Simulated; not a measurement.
# EuRbO2, PBE: a self-consistent calculation at fixed positions

Program: an electronic-structure code (development build), plane waves with its own PAW datasets. The cell is strained, with displaced atoms. It was generated, and needn't be a real material.

## Input

Lengths are in Å, energies in eV and positions fractional. Keys for the starting density, mixing and convergence are left out.

```yaml
crystal:
  lattice:
    - [3.667438, -0.000525, 0.009376]
    - [-1.834174, 3.160459, -0.020026]
    - [-1.816783, 1.021383, 6.803123]
  atoms:
    - { symbol: Eu, position: [0.450216, 0.481227, 0.505798] }
    - { symbol: Rb, position: [0.000495, 0.997021, 0.979854] }
    - { symbol: O, position: [0.259531, 0.87827, 0.665217] }
    - { symbol: O, position: [0.831173, 0.289628, 0.324543] }
kpoints:
  mp_grid: { grid: [6, 6, 3], shift: [0.0, 0.0, 0.0] }
magnetization:
  spin_polarized: false
scf:
  occupations: { method: fermi_dirac }
  lower_state_search: "off"
hamiltonian:
  pseudopotentials: { kind: paw }
  xc: pbe
basis:
  ecutwfc: 420
```

## Result

- Free energy: -13166.6164 eV per cell, -3291.6541 eV per atom (its zero depends on the PAW datasets)
- Energy extrapolated to zero smearing: -13166.2343 eV per cell
- Valence electrons: 38
- k-points at the start of the run: 56
- Spin: not polarised

Electrons near each atom are the smooth valence density's integral over a sphere (radii in Å: Eu 1.40, Rb 1.40, O 0.95). The spheres may overlap, only waves up to 11 Å⁻¹ are summed, and the values aren't ionic charges.

| Atom | Electrons |
|---|---|
| Eu 1 | 14.96 |
| Rb 2 | 7.48 |
| O 3 | 5.65 |
| O 4 | 5.59 |

Long-wave Fourier components of the smooth valence density, as its integral over the cell times exp(-iG·r), in electrons:

| h k l | d, Å | Re | Im |
|---|---|---|---|
| 0 0 1 | 6.813 | -13.0 | 1.26 |
| 0 0 2 | 3.406 | 9.91 | 0.07 |
| 1 0 0 | 3.134 | -3.05 | -3.66 |
| 1 -1 -1 | 3.131 | -5.38 | -2.94 |
| 0 1 0 | 3.127 | -3.22 | -2.37 |
| 1 -1 0 | 3.038 | 5.92 | -0.16 |
| 1 0 -1 | 3.030 | 4.90 | 5.54 |
| 0 1 1 | 3.011 | 5.92 | 5.64 |
| 0 1 -1 | 2.699 | 17.3 | -2.29 |
| 1 0 1 | 2.694 | 18.1 | 1.19 |
| 1 -1 -2 | 2.684 | 19.1 | 2.66 |
| 1 -1 1 | 2.517 | 1.60 | 0.85 |
| 1 0 -2 | 2.506 | 0.75 | -5.70 |
| 0 1 2 | 2.489 | -0.39 | -1.82 |

This state isn't known to be the ground state.
